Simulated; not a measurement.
# S4Bi4N3O, r2SCAN: a self-consistent calculation at fixed positions

Program: an electronic-structure code (development build), plane waves with its own PAW datasets. The cell is a crystal's, with a point defect. It was generated, and needn't be a real material.

## Input

Lengths are in Å, energies in eV and positions fractional. Keys for the starting density, mixing and convergence are left out.

```yaml
crystal:
  lattice:
    - [7.050834, 0.001829, 0.018592]
    - [0.000943, 3.649132, -0.016796]
    - [0.023968, -0.042003, 9.190118]
  atoms:
    - { symbol: S, position: [0.833781, 0.252406, 0.950825] }
    - { symbol: S, position: [0.670736, 0.733898, 0.440438] }
    - { symbol: S, position: [0.323773, 0.249523, 0.550979] }
    - { symbol: S, position: [0.182894, 0.740295, 0.044751] }
    - { symbol: Bi, position: [0.137136, 0.232176, 0.863188] }
    - { symbol: Bi, position: [0.361331, 0.763068, 0.369208] }
    - { symbol: Bi, position: [0.642718, 0.246384, 0.626981] }
    - { symbol: Bi, position: [0.854036, 0.760398, 0.13654] }
    - { symbol: "N", position: [0.521605, 0.253781, 0.190893] }
    - { symbol: "N", position: [0.984063, 0.756966, 0.695772] }
    - { symbol: "N", position: [0.010827, 0.239889, 0.306084] }
    - { symbol: O, position: [0.483226, 0.750077, 0.801194] }
kpoints:
  mp_grid: { grid: [3, 5, 2], shift: [0.0, 0.0, 0.0] }
magnetization:
  spin_polarized: false
scf:
  occupations: { method: fermi_dirac }
  lower_state_search: "off"
hamiltonian:
  pseudopotentials: { kind: paw }
  xc: r2scan
total_charge: -2
basis:
  ecutwfc: 500
```

## Result

- Free energy: -54954.5491 eV per cell, -4579.5458 eV per atom (its zero depends on the PAW datasets)
- Energy extrapolated to zero smearing: -54954.3290 eV per cell
- Valence electrons: 107
- k-points at the start of the run: 16
- Spin: not polarised

Electrons near each atom are the smooth valence density's integral over a sphere (radii in Å: S 1.32, Bi 1.40, N 1.02, O 0.95). The spheres may overlap, only waves up to 11 Å⁻¹ are summed, and the values aren't ionic charges.

| Atom | Electrons |
|---|---|
| S 1 | 5.73 |
| S 2 | 5.75 |
| S 3 | 5.70 |
| S 4 | 5.61 |
| Bi 5 | 13.03 |
| Bi 6 | 13.04 |
| Bi 7 | 12.93 |
| Bi 8 | 12.90 |
| N 9 | 4.39 |
| N 10 | 4.41 |
| N 11 | 4.40 |
| O 12 | 5.45 |

Long-wave Fourier components of the smooth valence density, as its integral over the cell times exp(-iG·r), in electrons:

| h k l | d, Å | Re | Im |
|---|---|---|---|
| 0 0 1 | 9.190 | -0.46 | 0.76 |
| 1 0 0 | 7.051 | -1.23 | 0.50 |
| 1 0 1 | 5.608 | 23.6 | -0.20 |
| 1 0 -1 | 5.580 | 20.5 | -0.01 |
| 0 0 2 | 4.595 | -4.95 | 0.98 |
| 1 0 2 | 3.859 | 23.3 | -0.28 |
| 1 0 -2 | 3.840 | -23.5 | -0.17 |
| 0 1 0 | 3.649 | 2.37 | 1.17 |
| 2 0 0 | 3.525 | 1.11 | 0.41 |
| 0 1 -1 | 3.402 | -14.8 | 0.43 |
| 0 1 1 | 3.381 | 15.2 | 0.64 |
| 2 0 1 | 3.297 | 19.1 | 1.92 |
| 2 0 -1 | 3.286 | -18.5 | -1.45 |
| 1 1 0 | 3.241 | 1.28 | -2.87 |

This state isn't known to be the ground state.
